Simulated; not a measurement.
# TmSnNi4, PBE: a self-consistent calculation at fixed positions

Program: an electronic-structure code (development build), plane waves with its own PAW datasets. The cell is disordered. It was generated, and needn't be a real material.

## Input

Lengths are in Å, energies in eV and positions fractional. Keys for the starting density, mixing and convergence are left out.

```yaml
crystal:
  lattice:
    - [4.700477, 0.000237, 0.192325]
    - [0.489088, 4.557238, 0.007582]
    - [0.003956, 0.548737, 4.419809]
  atoms:
    - { symbol: Tm, position: [0.88402, 0.832147, 0.676333] }
    - { symbol: Sn, position: [0.296783, 0.351223, 0.818781] }
    - { symbol: Ni, position: [0.206551, 0.83616, 0.157992] }
    - { symbol: Ni, position: [0.103688, 0.346883, 0.331364] }
    - { symbol: Ni, position: [0.602051, 0.09111, 0.194011] }
    - { symbol: Ni, position: [0.657334, 0.581718, 0.202593] }
kpoints:
  mp_grid: { grid: [4, 4, 4], shift: [0.0, 0.0, 0.5] }
magnetization:
  spin_polarized: false
scf:
  occupations: { method: fermi_dirac }
  lower_state_search: "off"
hamiltonian:
  pseudopotentials: { kind: paw }
  xc: pbe
basis:
  ecutwfc: 420
```

## Result

- Free energy: -42294.0198 eV per cell, -7049.0033 eV per atom (its zero depends on the PAW datasets)
- Energy extrapolated to zero smearing: -42293.7444 eV per cell
- Valence electrons: 109
- k-points at the start of the run: 32
- Spin: not polarised

Electrons near each atom are the smooth valence density's integral over a sphere (radii in Å: Tm 1.40, Sn 1.40, Ni 1.38). The spheres may overlap, only waves up to 11 Å⁻¹ are summed, and the values aren't ionic charges.

| Atom | Electrons |
|---|---|
| Tm 1 | 21.06 |
| Sn 2 | 12.51 |
| Ni 3 | 17.83 |
| Ni 4 | 17.94 |
| Ni 5 | 17.89 |
| Ni 6 | 17.80 |

Long-wave Fourier components of the smooth valence density, as its integral over the cell times exp(-iG·r), in electrons:

| h k l | d, Å | Re | Im |
|---|---|---|---|
| 1 0 0 | 4.676 | 6.66 | 0.20 |
| 0 1 0 | 4.524 | 1.62 | 7.68 |
| 0 0 1 | 4.417 | 6.93 | -30.1 |
| 1 1 0 | 3.432 | -12.9 | 14.7 |
| 0 1 1 | 3.370 | -4.37 | 6.50 |
| 1 0 1 | 3.258 | -18.1 | 8.60 |
| 1 0 -1 | 3.166 | -14.1 | -18.7 |
| 1 -1 0 | 3.096 | 12.6 | -3.97 |
| 0 1 -1 | 2.986 | 9.44 | -1.60 |
| 1 1 1 | 2.871 | -15.2 | -6.91 |
| 1 -1 -1 | 2.615 | -9.91 | -35.8 |
| 1 1 -1 | 2.573 | 35.4 | -0.51 |
| 1 -1 1 | 2.463 | -8.49 | 15.8 |
| 2 0 0 | 2.338 | -12.0 | -22.8 |

This state isn't known to be the ground state.
